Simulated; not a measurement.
# ReAg2Cl6, PBE: a self-consistent calculation at fixed positions

Program: an electronic-structure code (development build), plane waves with its own PAW datasets. The cell is strained, with displaced atoms. It was generated, and needn't be a real material.

## Input

Lengths are in Å, energies in eV and positions fractional. Keys for the starting density, mixing and convergence are left out.

```yaml
crystal:
  lattice:
    - [6.750282, 0.044809, 0.02646]
    - [-3.336335, 5.59971, -0.093078]
    - [-3.339756, 1.773408, 5.582105]
  atoms:
    - { symbol: Re, position: [0.477577, 0.472154, 0.48882] }
    - { symbol: Ag, position: [0.76099, 0.226095, 0.291968] }
    - { symbol: Ag, position: [0.211888, 0.754872, 0.707809] }
    - { symbol: Cl, position: [0.368146, 0.251604, 0.264992] }
    - { symbol: Cl, position: [0.722679, 0.846042, 0.257508] }
    - { symbol: Cl, position: [0.141615, 0.653619, 0.237525] }
    - { symbol: Cl, position: [0.623393, 0.736686, 0.722973] }
    - { symbol: Cl, position: [0.252435, 0.128971, 0.764096] }
    - { symbol: Cl, position: [0.833244, 0.341951, 0.764113] }
kpoints:
  mp_grid: { grid: [4, 4, 3], shift: [0.5, 0.5, 0.5] }
magnetization:
  spin_polarized: false
scf:
  occupations: { method: methfessel_paxton, width: 0.0976 }
  lower_state_search: "off"
hamiltonian:
  pseudopotentials: { kind: paw }
  xc: pbe
basis:
  ecutwfc: 420
```

## Result

- Free energy: -32529.5516 eV per cell, -3614.3946 eV per atom (its zero depends on the PAW datasets)
- Energy extrapolated to zero smearing: -32529.5520 eV per cell
- Valence electrons: 95
- k-points at the start of the run: 24
- Spin: not polarised

Electrons near each atom are the smooth valence density's integral over a sphere (radii in Å: Re 1.40, Ag 1.40, Cl 1.28). The spheres may overlap, only waves up to 11 Å⁻¹ are summed, and the values aren't ionic charges.

| Atom | Electrons |
|---|---|
| Re 1 | 13.52 |
| Ag 2 | 17.85 |
| Ag 3 | 17.84 |
| Cl 4 | 6.33 |
| Cl 5 | 6.22 |
| Cl 6 | 6.15 |
| Cl 7 | 6.21 |
| Cl 8 | 6.19 |
| Cl 9 | 6.18 |

Long-wave Fourier components of the smooth valence density, as its integral over the cell times exp(-iG·r), in electrons:

| h k l | d, Å | Re | Im |
|---|---|---|---|
| 0 0 1 | 5.620 | -21.2 | -0.86 |
| 1 0 0 | 5.490 | -9.44 | -1.00 |
| 1 -1 -1 | 5.409 | -13.7 | 0.33 |
| 0 1 0 | 5.377 | -8.61 | -1.37 |
| 1 0 -1 | 4.808 | -12.9 | -2.69 |
| 1 -1 0 | 4.799 | -14.5 | -1.92 |
| 0 1 1 | 4.617 | -13.8 | 0.27 |
| 0 1 -1 | 3.419 | 29.5 | 1.42 |
| 1 0 1 | 3.402 | 30.5 | 3.36 |
| 2 -1 -1 | 3.375 | 25.4 | 1.48 |
| 1 -1 -2 | 3.366 | 29.8 | -0.58 |
| 1 1 0 | 3.295 | 26.0 | 5.55 |
| 1 -2 -1 | 3.257 | 23.4 | -3.17 |
| 1 -1 1 | 2.937 | 3.33 | -0.46 |

This state isn't known to be the ground state.
